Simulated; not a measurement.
# C2V6P2, a composed functional: a self-consistent calculation at fixed positions

Program: an electronic-structure code (development build), plane waves with its own PAW datasets. The cell is a known structure type with other elements put in, then strained and with its atoms displaced. It was generated, and needn't be a real material.

## Input

Lengths are in Å, energies in eV and positions fractional. Keys for the starting density, mixing and convergence are left out.

```yaml
crystal:
  lattice:
    - [3.056966, -0.003269, 0.000336]
    - [1.533782, -5.099844, 0.009683]
    - [-0.000827, 0.014449, -7.591631]
  atoms:
    - { symbol: C, position: [0.491846, 0.989805, 0.00306] }
    - { symbol: C, position: [0.483338, 0.001108, 0.498766] }
    - { symbol: V, position: [0.125082, 0.755452, 0.953008] }
    - { symbol: V, position: [0.879498, 0.261282, 0.433267] }
    - { symbol: V, position: [0.873908, 0.260381, 0.047874] }
    - { symbol: V, position: [0.12802, 0.726444, 0.549916] }
    - { symbol: P, position: [0.743842, 0.478864, 0.751942] }
    - { symbol: P, position: [0.23958, 0.499897, 0.25064] }
    - { symbol: V, position: [0.452277, 0.099266, 0.750033] }
    - { symbol: V, position: [0.56869, 0.911048, 0.24571] }
kpoints:
  mp_grid: { grid: [4, 2, 2], shift: [0, 0, 0] }
magnetization:
  spin_polarized: false
scf:
  occupations: { method: fermi_dirac }
hamiltonian:
  pseudopotentials: { kind: paw }
  xc: { exchange: pbe, correlation: pbe, exx: { coeff: 0.172 } }
basis:
  ecutwfc: 420
```

## Result

The hybrid ran on the mesh above. Its free energy and density were then corrected to a 6×4×3 mesh, by adding the change that a PBE run showed between the two meshes.

- Free energy: -19490.0617 eV per cell, -1949.0062 eV per atom (its zero depends on the PAW datasets)
- Valence electrons: 96
- k-points at the start of the run: 12
- Spin: not polarised

Electrons near each atom are the smooth valence density's integral over a sphere (radii in Å: C 1.06, V 1.40, P 1.39). The spheres may overlap, only waves up to 11 Å⁻¹ are summed, and the values aren't ionic charges.

| Atom | Electrons |
|---|---|
| C 1 | 4.27 |
| C 2 | 4.10 |
| V 3 | 12.74 |
| V 4 | 12.66 |
| V 5 | 12.65 |
| V 6 | 12.49 |
| P 7 | 4.92 |
| P 8 | 5.00 |
| V 9 | 12.71 |
| V 10 | 12.82 |

Long-wave Fourier components of the smooth valence density, as the integral over the cell of the density times exp(-iG·r), in electrons:

| h k l | d, Å | Re | Im |
|---|---|---|---|
| 0 0 1 | 7.592 | 0.93 | -1.35 |
| 0 1 0 | 5.098 | 15.2 | -0.96 |
| 0 1 -1 | 4.240 | 3.53 | 0.37 |
| 0 1 1 | 4.225 | 0.50 | -0.21 |
| 0 0 2 | 3.796 | 11.5 | 0.94 |
| 0 1 -2 | 3.050 | -9.06 | 1.82 |
| 0 1 2 | 3.039 | -5.12 | 2.32 |
| 1 1 0 | 2.930 | 1.37 | 0.70 |
| 1 0 0 | 2.926 | 3.45 | 0.41 |
| 1 1 -1 | 2.735 | 9.38 | -1.27 |
| 1 1 1 | 2.732 | -7.03 | -0.59 |
| 1 0 1 | 2.731 | 9.77 | -0.43 |
| 1 0 -1 | 2.730 | -9.81 | 1.83 |
| 0 2 0 | 2.549 | -16.9 | 0.57 |

This state isn't known to be the ground state.
